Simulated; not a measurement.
# Ir4Lu4Si4, r2SCAN: a self-consistent calculation at fixed positions

Program: an electronic-structure code (development build), plane waves with its own PAW datasets. The cell is disordered. It was generated, and needn't be a real material.

## Input

Lengths are in Å, energies in eV and positions fractional. Keys for the starting density, mixing and convergence are left out.

```yaml
crystal:
  lattice:
    - [6.233754, 0.325086, -0.274417]
    - [0.3064, 6.591556, -0.240653]
    - [0.304518, -0.02627, 5.361958]
  atoms:
    - { symbol: Ir, position: [0.490317, 0.457172, 0.94055] }
    - { symbol: Ir, position: [0.18155, 0.708086, 0.677872] }
    - { symbol: Ir, position: [0.19851, 0.986256, 0.286548] }
    - { symbol: Ir, position: [0.007056, 0.006091, 0.899267] }
    - { symbol: Lu, position: [0.191242, 0.295604, 0.647971] }
    - { symbol: Lu, position: [0.586304, 0.939974, 0.970035] }
    - { symbol: Lu, position: [0.732354, 0.211124, 0.573] }
    - { symbol: Lu, position: [0.570513, 0.780139, 0.456687] }
    - { symbol: Si, position: [0.438158, 0.239075, 0.257919] }
    - { symbol: Si, position: [0.998439, 0.645039, 0.057052] }
    - { symbol: Si, position: [0.790244, 0.572313, 0.763102] }
    - { symbol: Si, position: [0.27918, 0.54613, 0.295565] }
kpoints:
  mp_grid: { grid: [3, 3, 4], shift: [0.0, 0.5, 0.0] }
magnetization:
  spin_polarized: false
scf:
  occupations: { method: fermi_dirac, width: 0.0135 }
  lower_state_search: "off"
hamiltonian:
  pseudopotentials: { kind: paw }
  xc: r2scan
basis:
  ecutwfc: 500
```

## Result

- Free energy: -109324.5567 eV per cell, -9110.3797 eV per atom (its zero depends on the PAW datasets)
- Energy extrapolated to zero smearing: -109324.5548 eV per cell
- Valence electrons: 184
- k-points at the start of the run: 19
- Spin: not polarised

Electrons near each atom are the smooth valence density's integral over a sphere (radii in Å: Ir 1.40, Lu 1.40, Si 1.40). The spheres may overlap, only waves up to 11 Å⁻¹ are summed, and the values aren't ionic charges.

| Atom | Electrons |
|---|---|
| Ir 1 | 16.34 |
| Ir 2 | 16.36 |
| Ir 3 | 16.19 |
| Ir 4 | 16.31 |
| Lu 5 | 23.30 |
| Lu 6 | 23.20 |
| Lu 7 | 23.21 |
| Lu 8 | 23.24 |
| Si 9 | 4.32 |
| Si 10 | 3.84 |
| Si 11 | 4.08 |
| Si 12 | 4.30 |

Long-wave Fourier components of the smooth valence density, as its integral over the cell times exp(-iG·r), in electrons:

| h k l | d, Å | Re | Im |
|---|---|---|---|
| 0 1 0 | 6.565 | 28.7 | -0.36 |
| 1 0 0 | 6.216 | -22.6 | -7.84 |
| 0 0 1 | 5.366 | -14.9 | 34.4 |
| 1 1 0 | 4.758 | 4.87 | -3.95 |
| 1 -1 0 | 4.303 | 4.27 | 29.7 |
| 0 1 -1 | 4.239 | -7.24 | 21.7 |
| 1 0 1 | 4.095 | -3.43 | 15.1 |
| 0 1 1 | 4.075 | 27.9 | -2.29 |
| 1 0 -1 | 4.029 | -5.37 | -9.35 |
| 1 1 -1 | 3.590 | 20.9 | 9.19 |
| 1 1 1 | 3.531 | -18.2 | 21.1 |
| 1 -1 1 | 3.421 | -0.29 | -13.4 |
| 1 -1 -1 | 3.297 | 29.2 | -10.8 |
| 0 2 0 | 3.282 | -13.1 | 18.0 |

This state isn't known to be the ground state.
